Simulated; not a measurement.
# ZnPt, PBEsol +U with spin-orbit coupling: a self-consistent calculation at fixed positions

Program: an electronic-structure code (development build), plane waves with its own PAW datasets. The cell is a known structure type with other elements put in, at an estimated volume. It was generated, and needn't be a real material.

## Input

Lengths are in Å, energies in eV and positions fractional. Keys for the starting density, mixing and convergence are left out.

```yaml
crystal:
  lattice:
    - [3.059847, 0.0, 0.0]
    - [0.0, 3.059847, 0.0]
    - [0.0, 0.0, 3.059847]
  atoms:
    - { symbol: Zn, position: [0.0, 0.0, 0.0] }
    - { symbol: Pt, position: [0.5, 0.5, 0.5] }
kpoints:
  mp_grid: { grid: [6, 6, 6], shift: [0.0, 0.0, 0.0] }
magnetization:
  noncollinear: true
  spin_orbit: true
scf:
  occupations: { method: fermi_dirac }
hamiltonian:
  pseudopotentials: { kind: paw_fr }
  xc: pbesol
  hubbard:
    projectors: all-electron-ortho-atomic
    sites: [{ species: Zn, l: d, u_eff: 3.78 }]
basis:
  ecutwfc: 420
```

## Result

- Free energy: -15699.6404 eV per cell, -7849.8202 eV per atom (its zero depends on the PAW datasets)
- Energy extrapolated to zero smearing: -15699.6216 eV per cell
- Valence electrons: 30
- k-points at the start of the run: 20
- Spin: spinor wavefunctions, with every site's spin moment under 0.01 μB

Electrons near each atom are the smooth valence density's integral over a sphere (radii in Å: Zn 1.40, Pt 1.40). The spheres may overlap, only waves up to 11 Å⁻¹ are summed, and the values aren't ionic charges.

| Atom | Electrons |
|---|---|
| Zn 1 | 11.54 |
| Pt 2 | 17.07 |

Eigenvalues of the Hubbard occupation matrices (spin and orbital together):

- Zn 1 3d: 0.99 0.99 1.00 1.00 1.00 1.00 1.00 1.00 1.00 1.00

Long-wave Fourier components of the smooth valence density, as the integral over the cell of the density times exp(-iG·r), in electrons:

| h k l | d, Å | Re | Im |
|---|---|---|---|
| 0 0 1 | 3.060 | -2.51 | 0.00 |
| 0 1 0 | 3.060 | -2.51 | 0.00 |
| 1 0 0 | 3.060 | -2.51 | 0.00 |
| 0 1 1 | 2.164 | 14.0 | 0.00 |
| 0 1 -1 | 2.164 | 14.0 | 0.00 |
| 1 0 1 | 2.164 | 14.0 | 0.00 |
| 1 0 -1 | 2.164 | 14.0 | 0.00 |
| 1 1 0 | 2.164 | 14.0 | 0.00 |
| 1 -1 0 | 2.164 | 14.0 | 0.00 |
| 1 1 1 | 1.767 | 0.73 | 0.00 |
| 1 1 -1 | 1.767 | 0.73 | 0.00 |
| 1 -1 1 | 1.767 | 0.73 | 0.00 |
| 1 -1 -1 | 1.767 | 0.73 | 0.00 |
| 0 0 2 | 1.530 | 8.48 | 0.00 |

This state isn't known to be the ground state.
